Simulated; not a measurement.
# Al4Zn2B2Se8, r2SCAN: a self-consistent calculation at fixed positions

Program: an electronic-structure code (development build), plane waves with its own PAW datasets. The cell is a known structure type with other elements put in, at an estimated volume. It was generated, and needn't be a real material.

## Input

Lengths are in Å, energies in eV and positions fractional. Keys for the starting density, mixing and convergence are left out.

```yaml
crystal:
  lattice:
    - [6.443848, 0.0, 0.0]
    - [0.0, 6.776894, 0.0]
    - [-0.006998, 0.0, 8.023384]
  atoms:
    - { symbol: Al, position: [0.375, 0.159, 0.358] }
    - { symbol: Al, position: [0.875, 0.841, 0.858] }
    - { symbol: Al, position: [0.371, 0.6693, 0.092] }
    - { symbol: Al, position: [0.871, 0.3307, 0.592] }
    - { symbol: Zn, position: [0.36664, 0.67509, 0.61002] }
    - { symbol: Zn, position: [0.86664, 0.32491, 0.11002] }
    - { symbol: B, position: [0.86643, 0.82667, 0.35889] }
    - { symbol: B, position: [0.36643, 0.17333, 0.85889] }
    - { symbol: Se, position: [0.48956, 0.8181, 0.36109] }
    - { symbol: Se, position: [0.98956, 0.1819, 0.86109] }
    - { symbol: Se, position: [0.48933, 0.343, 0.61073] }
    - { symbol: Se, position: [0.98933, 0.657, 0.11073] }
    - { symbol: Se, position: [0.48955, 0.83501, 0.8544] }
    - { symbol: Se, position: [0.98955, 0.16499, 0.3544] }
    - { symbol: Se, position: [0.997, 0.67102, 0.60871] }
    - { symbol: Se, position: [0.497, 0.32898, 0.10871] }
kpoints:
  mp_grid: { grid: [3, 3, 3], shift: [0.0, 0.0, 0.0] }
magnetization:
  spin_polarized: false
scf:
  occupations: { method: fermi_dirac }
  lower_state_search: "off"
hamiltonian:
  pseudopotentials: { kind: paw }
  xc: r2scan
basis:
  ecutwfc: 500
```

## Result

- Free energy: -52951.8188 eV per cell, -3309.4887 eV per atom (its zero depends on the PAW datasets)
- Energy extrapolated to zero smearing: -52951.7208 eV per cell
- Valence electrons: 170
- k-points at the start of the run: 10
- Spin: not polarised

Electrons near each atom are the smooth valence density's integral over a sphere (radii in Å: Al 1.40, Zn 1.40, B 1.15, Se 1.40). The spheres may overlap, only waves up to 11 Å⁻¹ are summed, and the values aren't ionic charges.

| Atom | Electrons |
|---|---|
| Al 1 | 2.10 |
| Al 2 | 2.10 |
| Al 3 | 2.16 |
| Al 4 | 2.16 |
| Zn 5 | 11.53 |
| Zn 6 | 11.53 |
| B 7 | 2.28 |
| B 8 | 2.28 |
| Se 9 | 15.17 |
| Se 10 | 15.17 |
| Se 11 | 15.16 |
| Se 12 | 15.16 |
| Se 13 | 15.21 |
| Se 14 | 15.21 |
| Se 15 | 15.19 |
| Se 16 | 15.19 |

Long-wave Fourier components of the smooth valence density, as its integral over the cell times exp(-iG·r), in electrons:

| h k l | d, Å | Re | Im |
|---|---|---|---|
| 0 1 0 | 6.777 | -10.5 | 0.00 |
| 0 1 1 | 5.177 | -9.43 | -15.5 |
| 0 1 -1 | 5.177 | 9.43 | -15.5 |
| 1 0 -1 | 5.026 | -1.25 | 19.4 |
| 1 0 1 | 5.022 | 19.2 | 1.16 |
| 1 1 0 | 4.670 | 11.9 | -11.0 |
| 1 -1 0 | 4.670 | -11.9 | 11.0 |
| 1 1 -1 | 4.037 | -2.89 | -7.46 |
| 1 -1 -1 | 4.037 | -2.89 | -7.46 |
| 1 1 1 | 4.035 | -10.3 | -3.02 |
| 1 -1 1 | 4.035 | -10.3 | -3.02 |
| 0 0 2 | 4.012 | 2.01 | -15.2 |
| 0 1 2 | 3.452 | -11.7 | 56.1 |
| 0 1 -2 | 3.452 | -11.7 | -56.1 |

This state isn't known to be the ground state.
